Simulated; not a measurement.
# Br8Be4, PBE: a self-consistent calculation at fixed positions

Program: an electronic-structure code (development build), plane waves with its own PAW datasets. The cell is strained, with displaced atoms. It was generated, and needn't be a real material.

## Input

Lengths are in Å, energies in eV and positions fractional. Keys for the starting density, mixing and convergence are left out.

```yaml
crystal:
  lattice:
    - [-2.943483, -5.215033, 8.296956]
    - [5.483275, 0.068185, -0.092531]
    - [2.759285, 5.145361, 2.66037]
  atoms:
    - { symbol: Br, position: [0.43249, 0.08605, 0.664552] }
    - { symbol: Br, position: [0.965129, 0.113924, 0.139533] }
    - { symbol: Br, position: [0.049471, 0.904636, 0.811083] }
    - { symbol: Br, position: [0.560526, 0.876768, 0.345692] }
    - { symbol: Br, position: [0.328682, 0.374342, 0.09489] }
    - { symbol: Br, position: [0.809904, 0.320273, 0.606399] }
    - { symbol: Br, position: [0.187909, 0.671599, 0.435816] }
    - { symbol: Br, position: [0.666807, 0.648907, 0.929826] }
    - { symbol: Be, position: [0.118027, 0.969401, 0.129326] }
    - { symbol: Be, position: [0.60331, 0.965124, 0.609001] }
    - { symbol: Be, position: [0.366664, 0.964899, 0.385594] }
    - { symbol: Be, position: [0.885977, 0.020651, 0.8784] }
kpoints:
  mp_grid: { grid: [2, 4, 3], shift: [0.0, 0.5, 0.0] }
magnetization:
  spin_polarized: false
scf:
  occupations: { method: fermi_dirac }
  lower_state_search: "off"
hamiltonian:
  pseudopotentials: { kind: paw }
  xc: pbe
basis:
  ecutwfc: 420
```

## Result

- Free energy: -22646.7355 eV per cell, -1887.2280 eV per atom (its zero depends on the PAW datasets)
- Energy extrapolated to zero smearing: -22646.7355 eV per cell
- Valence electrons: 64
- k-points at the start of the run: 12
- Spin: not polarised

Electrons near each atom are the smooth valence density's integral over a sphere (radii in Å: Br 1.40, Be 1.31). The spheres may overlap, only waves up to 11 Å⁻¹ are summed, and the values aren't ionic charges.

| Atom | Electrons |
|---|---|
| Br 1 | 6.22 |
| Br 2 | 6.36 |
| Br 3 | 6.20 |
| Br 4 | 6.27 |
| Br 5 | 6.09 |
| Br 6 | 6.21 |
| Br 7 | 6.26 |
| Br 8 | 6.14 |
| Be 9 | 2.40 |
| Be 10 | 2.55 |
| Be 11 | 2.43 |
| Be 12 | 2.69 |

Long-wave Fourier components of the smooth valence density, as its integral over the cell times exp(-iG·r), in electrons:

| h k l | d, Å | Re | Im |
|---|---|---|---|
| 1 0 0 | 9.710 | -0.93 | -1.12 |
| 0 0 1 | 5.768 | -0.26 | 1.60 |
| 1 0 -1 | 5.127 | 11.1 | -0.07 |
| 1 -1 -1 | 4.883 | 11.8 | 2.68 |
| 2 0 0 | 4.855 | 3.42 | -0.66 |
| 1 0 1 | 4.806 | -0.71 | 2.25 |
| 1 -1 0 | 4.798 | 0.84 | 1.68 |
| 0 1 0 | 4.784 | 9.05 | 1.28 |
| 0 1 1 | 4.724 | -1.17 | 0.15 |
| 2 -1 -1 | 4.073 | 1.41 | 0.83 |
| 2 -1 0 | 3.940 | -0.92 | -0.43 |
| 1 1 0 | 3.918 | 2.48 | -1.94 |
| 2 0 -1 | 3.857 | 2.82 | 0.21 |
| 1 1 1 | 3.810 | 4.17 | 0.45 |

This state isn't known to be the ground state.
